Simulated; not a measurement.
# Gd2Si4, PBEsol with spin-orbit coupling: a self-consistent calculation at fixed positions

Program: an electronic-structure code (development build), plane waves with its own PAW datasets. The cell is a known structure type with other elements put in, at an estimated volume. It was generated, and needn't be a real material.

## Input

Lengths are in Å, energies in eV and positions fractional. Keys for the starting density, mixing and convergence are left out.

```yaml
crystal:
  lattice:
    - [1.94908906, 3.37592449, 0.0]
    - [-1.94908906, 3.37592449, 4.21369709]
    - [3.89817812, 0.0, 4.21369709]
  atoms:
    - { symbol: Gd, position: [0.0, 0.0, 0.0], spin: 7, spin_axis: [0.67909, 0.0, 0.73406] }
    - { symbol: Gd, position: [0.5, 0.5, 0.5], spin: -7, spin_axis: [0.67909, 0.0, 0.73406] }
    - { symbol: Si, position: [0.25, 0.4167, 0.0833] }
    - { symbol: Si, position: [0.75, 0.9167, 0.5833] }
    - { symbol: Si, position: [0.24995, 0.08335, 0.41665] }
    - { symbol: Si, position: [0.74995, 0.58335, 0.91665] }
kpoints:
  mp_grid: { grid: [5, 4, 4], shift: [0.0, 0.5, 0.5] }
magnetization:
  noncollinear: true
  spin_orbit: true
scf:
  occupations: { method: gaussian, width: 0.0221 }
hamiltonian:
  pseudopotentials: { kind: paw_fr }
  xc: pbesol
basis:
  ecutwfc: 420
```

## Result

- Free energy: -20965.5110 eV per cell, -3494.2518 eV per atom (its zero depends on the PAW datasets)
- Energy extrapolated to zero smearing: -20965.5110 eV per cell
- Valence electrons: 52
- k-points at the start of the run: 40
- Spin: spinor wavefunctions
- Total spin moment of the cell: about (0.0, 0.0, 0.0) μB

Electrons near each atom are the smooth valence density's integral over a sphere (radii in Å: Gd 1.40, Si 1.40). The spheres may overlap, only waves up to 11 Å⁻¹ are summed, and the values aren't ionic charges. The spin moments are the program's own, under a smooth weight round each atom that overlaps its neighbours', so an atom can show some of a neighbour's spin and they needn't add up to the total.

| Atom | Electrons | Spin moment (x, y, z), μB |
|---|---|---|
| Gd 1 | 15.83 | 3.38, 5.55, 0.84 |
| Gd 2 | 15.83 | -3.38, -5.55, -0.84 |
| Si 3 | 3.82 | 0.00, 0.00, 0.00 |
| Si 4 | 3.82 | 0.00, 0.00, 0.00 |
| Si 5 | 3.82 | 0.00, 0.00, 0.00 |
| Si 6 | 3.82 | 0.00, 0.00, 0.00 |

Long-wave Fourier components of the smooth valence density, as its integral over the cell times exp(-iG·r), in electrons:

| h k l | d, Å | Re | Im |
|---|---|---|---|
| 0 1 1 | 4.214 | 18.0 | 0.00 |
| 1 1 0 | 3.376 | 20.0 | 0.00 |
| 0 1 -1 | 3.376 | 19.9 | 0.00 |
| 1 0 1 | 3.376 | 20.0 | 0.00 |
| 1 2 1 | 2.635 | 19.7 | 0.00 |
| 1 0 -1 | 2.635 | 19.7 | 0.00 |
| 1 1 2 | 2.635 | 19.7 | 0.00 |
| 0 0 2 | 2.635 | 19.7 | 0.00 |
| 0 2 0 | 2.635 | 19.7 | 0.00 |
| 1 -1 0 | 2.635 | 19.7 | 0.00 |
| 0 2 2 | 2.107 | 14.5 | 0.00 |
| 1 2 -1 | 1.949 | 12.4 | 0.00 |
| 2 1 1 | 1.949 | 12.4 | 0.00 |
| 1 -1 2 | 1.949 | 12.4 | 0.00 |

This state isn't known to be the ground state.
